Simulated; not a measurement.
# H3Dy, PBE: a self-consistent calculation at fixed positions

Program: an electronic-structure code (development build), plane waves with its own PAW datasets. The cell is a known structure type with other elements put in, at an estimated volume. It was generated, and needn't be a real material.

## Input

Lengths are in Å, energies in eV and positions fractional. Keys for the starting density, mixing and convergence are left out.

```yaml
crystal:
  lattice:
    - [3.513196, 0.0, 0.0]
    - [0.0, 3.513196, 0.0]
    - [0.0, 0.0, 3.513196]
  atoms:
    - { symbol: H, position: [0.0, 0.5, 0.5] }
    - { symbol: H, position: [0.5, 0.0, 0.5] }
    - { symbol: H, position: [0.5, 0.5, 0.0] }
    - { symbol: Dy, position: [0.0, 0.0, 0.0] }
kpoints:
  mp_grid: { grid: [5, 5, 5], shift: [0.5, 0.5, 0.5] }
magnetization:
  spin_polarized: false
scf:
  occupations: { method: fermi_dirac }
  lower_state_search: "off"
hamiltonian:
  pseudopotentials: { kind: paw }
  xc: pbe
basis:
  ecutwfc: 420
```

## Result

- Free energy: -10650.2645 eV per cell, -2662.5661 eV per atom (its zero depends on the PAW datasets)
- Energy extrapolated to zero smearing: -10649.9094 eV per cell
- Valence electrons: 23
- k-points at the start of the run: 10
- Spin: not polarised

Electrons near each atom are the smooth valence density's integral over a sphere (radii in Å: H 0.66, Dy 1.40). The spheres may overlap, only waves up to 11 Å⁻¹ are summed, and the values aren't ionic charges.

| Atom | Electrons |
|---|---|
| H 1 | 0.60 |
| H 2 | 0.60 |
| H 3 | 0.60 |
| Dy 4 | 17.75 |

Long-wave Fourier components of the smooth valence density, as the integral over the cell of the density times exp(-iG·r), in electrons:

| h k l | d, Å | Re | Im |
|---|---|---|---|
| 0 0 1 | 3.513 | 13.1 | 0.00 |
| 0 1 0 | 3.513 | 13.1 | 0.00 |
| 1 0 0 | 3.513 | 13.1 | 0.00 |
| 0 1 1 | 2.484 | 10.3 | 0.00 |
| 0 1 -1 | 2.484 | 10.3 | 0.00 |
| 1 0 1 | 2.484 | 10.3 | 0.00 |
| 1 0 -1 | 2.484 | 10.3 | 0.00 |
| 1 1 0 | 2.484 | 10.3 | 0.00 |
| 1 -1 0 | 2.484 | 10.3 | 0.00 |
| 1 1 1 | 2.028 | 10.2 | 0.00 |
| 1 1 -1 | 2.028 | 10.2 | 0.00 |
| 1 -1 1 | 2.028 | 10.2 | 0.00 |
| 1 -1 -1 | 2.028 | 10.2 | 0.00 |
| 0 0 2 | 1.757 | 8.26 | 0.00 |

This state isn't known to be the ground state. Spin polarisation was switched off, and a magnetic state may lie much lower.
